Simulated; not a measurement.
# Er2Cs2Se6Zn2, a composed functional +U: a self-consistent calculation at fixed positions

Program: an electronic-structure code (development build), plane waves with its own PAW datasets. The cell is a slab in vacuum. It was generated, and needn't be a real material.

## Input

Lengths are in Å, energies in eV and positions fractional. Keys for the starting density, mixing and convergence are left out.

```yaml
crystal:
  lattice:
    - [4.178163, 0.0, 0.0]
    - [-0.62299, -10.879823, 0.0]
    - [0.0, 0.0, 14.913323]
  atoms:
    - { symbol: Er, position: [0.176434, 0.016803, 0.197683] }
    - { symbol: Er, position: [0.174493, 0.499308, 0.180546] }
    - { symbol: Cs, position: [0.113096, 0.751702, 0.442117] }
    - { symbol: Cs, position: [0.64806, 0.271278, 0.438346] }
    - { symbol: Se, position: [0.649627, 0.925673, 0.307383] }
    - { symbol: Se, position: [0.66773, 0.46721, 0.070965] }
    - { symbol: Se, position: [0.669195, 0.050087, 0.046591] }
    - { symbol: Se, position: [0.686986, 0.555456, 0.294186] }
    - { symbol: Se, position: [0.139181, 0.749528, 0.113009] }
    - { symbol: Se, position: [0.188503, 0.2412, 0.238343] }
    - { symbol: Zn, position: [0.591274, 0.745429, 0.238539] }
    - { symbol: Zn, position: [0.669708, 0.250457, 0.117672] }
kpoints:
  mp_grid: { grid: [4, 2, 1], shift: [0.0, 0.5, 0.0] }
magnetization:
  spin_polarized: false
scf:
  occupations: { method: fermi_dirac }
hamiltonian:
  pseudopotentials: { kind: paw }
  xc: { exchange: b88, correlation: vwn5 }
  hubbard:
    projectors: all-electron-ortho-atomic
    sites: [{ species: Er, l: f, u_eff: 6.7 }]
basis:
  ecutwfc: 420
```

## Result

- Free energy: -75758.6175 eV per cell, -6313.2181 eV per atom (its zero depends on the PAW datasets)
- Energy extrapolated to zero smearing: -75758.4932 eV per cell
- Valence electrons: 182
- k-points at the start of the run: 4
- Spin: not polarised

Electrons near each atom are the smooth valence density's integral over a sphere (radii in Å: Er 1.40, Cs 1.40, Se 1.40, Zn 1.40). The spheres may overlap, only waves up to 11 Å⁻¹ are summed, and the values aren't ionic charges.

| Atom | Electrons |
|---|---|
| Er 1 | 20.15 |
| Er 2 | 20.19 |
| Cs 3 | 6.70 |
| Cs 4 | 6.69 |
| Se 5 | 15.28 |
| Se 6 | 15.10 |
| Se 7 | 14.91 |
| Se 8 | 15.23 |
| Se 9 | 14.89 |
| Se 10 | 15.21 |
| Zn 11 | 11.50 |
| Zn 12 | 11.18 |

Eigenvalues of the Hubbard occupation matrices (for one spin):

- Er 1 4f: 0.00 0.96 0.97 0.98 1.00 1.00 1.00
- Er 2 4f: 0.00 0.91 0.97 0.99 1.00 1.00 1.00

Long-wave Fourier components of the smooth valence density, as its integral over the cell times exp(-iG·r), in electrons:

| h k l | d, Å | Re | Im |
|---|---|---|---|
| 0 0 1 | 14.913 | 42.8 | -133 |
| 0 1 0 | 10.880 | -1.78 | 2.16 |
| 0 1 1 | 8.789 | 3.18 | -6.79 |
| 0 1 -1 | 8.789 | -6.60 | -11.7 |
| 0 0 2 | 7.457 | -43.2 | -49.1 |
| 0 1 2 | 6.151 | -9.29 | -0.48 |
| 0 1 -2 | 6.151 | 10.4 | -15.1 |
| 0 2 0 | 5.440 | 19.9 | -4.60 |
| 0 2 1 | 5.111 | 17.7 | -23.7 |
| 0 2 -1 | 5.111 | 24.0 | 9.16 |
| 0 0 3 | 4.971 | -22.0 | -0.08 |
| 0 1 3 | 4.521 | 4.98 | 12.8 |
| 0 1 -3 | 4.521 | 12.9 | 0.01 |
| 0 2 2 | 4.395 | -16.7 | -7.41 |

This state isn't known to be the ground state.
